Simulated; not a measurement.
# Rb2F6Ge, PBE: a self-consistent calculation at fixed positions

Program: an electronic-structure code (development build), plane waves with its own PAW datasets. The cell is strained, with displaced atoms. It was generated, and needn't be a real material.

## Input

Lengths are in Å, energies in eV and positions fractional. Keys for the starting density, mixing and convergence are left out.

```yaml
crystal:
  lattice:
    - [5.811781, 0.008172, -0.015096]
    - [-2.898813, 4.865411, 0.033859]
    - [-0.012424, 0.025005, 4.782646]
  atoms:
    - { symbol: Rb, position: [0.3198, 0.686863, 0.694788] }
    - { symbol: Rb, position: [0.684156, 0.346165, 0.274401] }
    - { symbol: F, position: [0.133642, 0.812977, 0.194087] }
    - { symbol: F, position: [0.148665, 0.283134, 0.208299] }
    - { symbol: F, position: [0.732692, 0.877889, 0.209663] }
    - { symbol: F, position: [0.872461, 0.137438, 0.746958] }
    - { symbol: F, position: [0.258244, 0.1444, 0.741479] }
    - { symbol: F, position: [0.813131, 0.699603, 0.75926] }
    - { symbol: Ge, position: [0.010662, 0.022148, 0.989033] }
kpoints:
  mp_grid: { grid: [4, 4, 4], shift: [0.0, 0.0, 0.5] }
magnetization:
  spin_polarized: false
scf:
  occupations: { method: methfessel_paxton, width: 0.0412 }
  lower_state_search: "off"
hamiltonian:
  pseudopotentials: { kind: paw }
  xc: pbe
basis:
  ecutwfc: 420
```

## Result

- Free energy: -15686.2795 eV per cell, -1742.9199 eV per atom (its zero depends on the PAW datasets)
- Energy extrapolated to zero smearing: -15686.2795 eV per cell
- Valence electrons: 74
- k-points at the start of the run: 32
- Spin: not polarised

Electrons near each atom are the smooth valence density's integral over a sphere (radii in Å: Rb 1.40, F 0.96, Ge 1.40). The spheres may overlap, only waves up to 11 Å⁻¹ are summed, and the values aren't ionic charges.

| Atom | Electrons |
|---|---|
| Rb 1 | 7.48 |
| Rb 2 | 7.49 |
| F 3 | 6.72 |
| F 4 | 6.85 |
| F 5 | 6.79 |
| F 6 | 6.83 |
| F 7 | 6.81 |
| F 8 | 6.72 |
| Ge 9 | 16.14 |

Long-wave Fourier components of the smooth valence density, as its integral over the cell times exp(-iG·r), in electrons:

| h k l | d, Å | Re | Im |
|---|---|---|---|
| 1 0 0 | 4.997 | 20.4 | -0.05 |
| 1 -1 0 | 4.984 | 18.5 | 2.15 |
| 0 1 0 | 4.869 | 17.2 | -0.58 |
| 0 0 1 | 4.782 | 13.7 | 1.35 |
| 1 -1 -1 | 3.468 | 14.7 | -3.13 |
| 1 0 1 | 3.457 | 15.0 | -0.24 |
| 1 0 -1 | 3.453 | 11.3 | -0.87 |
| 1 -1 1 | 3.434 | 10.6 | 4.07 |
| 0 1 1 | 3.430 | 11.0 | 1.90 |
| 0 1 -1 | 3.394 | 13.1 | -2.39 |
| 2 -1 0 | 2.906 | 9.52 | 3.40 |
| 1 1 0 | 2.838 | 8.37 | -2.79 |
| 1 -2 0 | 2.831 | 8.03 | 8.42 |
| 2 0 0 | 2.498 | -10.9 | -2.74 |

This state isn't known to be the ground state.
